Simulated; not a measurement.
# Hg4Sr4, a composed functional: a self-consistent calculation at fixed positions

Program: an electronic-structure code (development build), plane waves with its own PAW datasets. The cell is strained, with displaced atoms. It was generated, and needn't be a real material.

## Input

Lengths are in Å, energies in eV and positions fractional. Keys for the starting density, mixing and convergence are left out.

```yaml
crystal:
  lattice:
    - [7.949488, 3.97399, -0.001906]
    - [-0.006719, 7.961418, 0.005788]
    - [-0.0024, 0.002894, 3.982963]
  atoms:
    - { symbol: Hg, position: [0.966598, 0.032831, 0.962015] }
    - { symbol: Hg, position: [0.936826, 0.517289, 0.977517] }
    - { symbol: Hg, position: [0.476327, 0.218709, 0.0126] }
    - { symbol: Hg, position: [0.516069, 0.686831, 0.840422] }
    - { symbol: Sr, position: [0.247413, 0.100641, 0.554261] }
    - { symbol: Sr, position: [0.242763, 0.637847, 0.433934] }
    - { symbol: Sr, position: [0.755502, 0.331855, 0.583542] }
    - { symbol: Sr, position: [0.784368, 0.882373, 0.441507] }
kpoints:
  mp_grid: { grid: [1, 2, 3], shift: [0, 0, 0] }
magnetization:
  spin_polarized: false
scf:
  occupations: { method: fermi_dirac, width: 0.069 }
hamiltonian:
  pseudopotentials: { kind: paw }
  xc:
    exchange: pbe
    correlation: pbe
    exx: { coeff: 0.48, omega: 0.172 }
basis:
  ecutwfc: 420
```

## Result

The hybrid ran on the mesh above. Its free energy and density were then corrected to a 3×3×5 mesh, by adding the change that a PBE run showed between the two meshes.

- Free energy: -69478.2487 eV per cell, -8684.7811 eV per atom (its zero depends on the PAW datasets)
- Valence electrons: 120
- k-points at the start of the run: 4
- Spin: not polarised

Electrons near each atom are the smooth valence density's integral over a sphere (radii in Å: Hg 1.40, Sr 1.40). The spheres may overlap, only waves up to 11 Å⁻¹ are summed, and the values aren't ionic charges.

| Atom | Electrons |
|---|---|
| Hg 1 | 18.74 |
| Hg 2 | 18.59 |
| Hg 3 | 18.59 |
| Hg 4 | 18.63 |
| Sr 5 | 8.00 |
| Sr 6 | 7.99 |
| Sr 7 | 8.14 |
| Sr 8 | 8.04 |

Long-wave Fourier components of the smooth valence density, as its integral over the cell times exp(-iG·r), in electrons:

| h k l | d, Å | Re | Im |
|---|---|---|---|
| 1 0 0 | 7.953 | 1.15 | 10.1 |
| 0 1 0 | 7.124 | -0.38 | -3.07 |
| 1 1 0 | 7.115 | 4.17 | -3.70 |
| 1 -1 0 | 4.416 | 5.83 | -3.59 |
| 2 1 0 | 4.410 | 4.36 | -2.43 |
| 0 0 1 | 3.983 | 31.0 | 17.8 |
| 1 2 0 | 3.981 | 31.7 | 14.9 |
| 2 0 0 | 3.976 | 30.2 | 20.6 |
| 1 0 -1 | 3.563 | 7.33 | 13.4 |
| 0 2 0 | 3.562 | 2.27 | -24.9 |
| 1 0 1 | 3.560 | -0.70 | 1.34 |
| 2 2 0 | 3.557 | 1.79 | -8.18 |
| 0 1 1 | 3.479 | -8.24 | -11.6 |
| 1 1 1 | 3.477 | 14.5 | 6.94 |

This state isn't known to be the ground state.
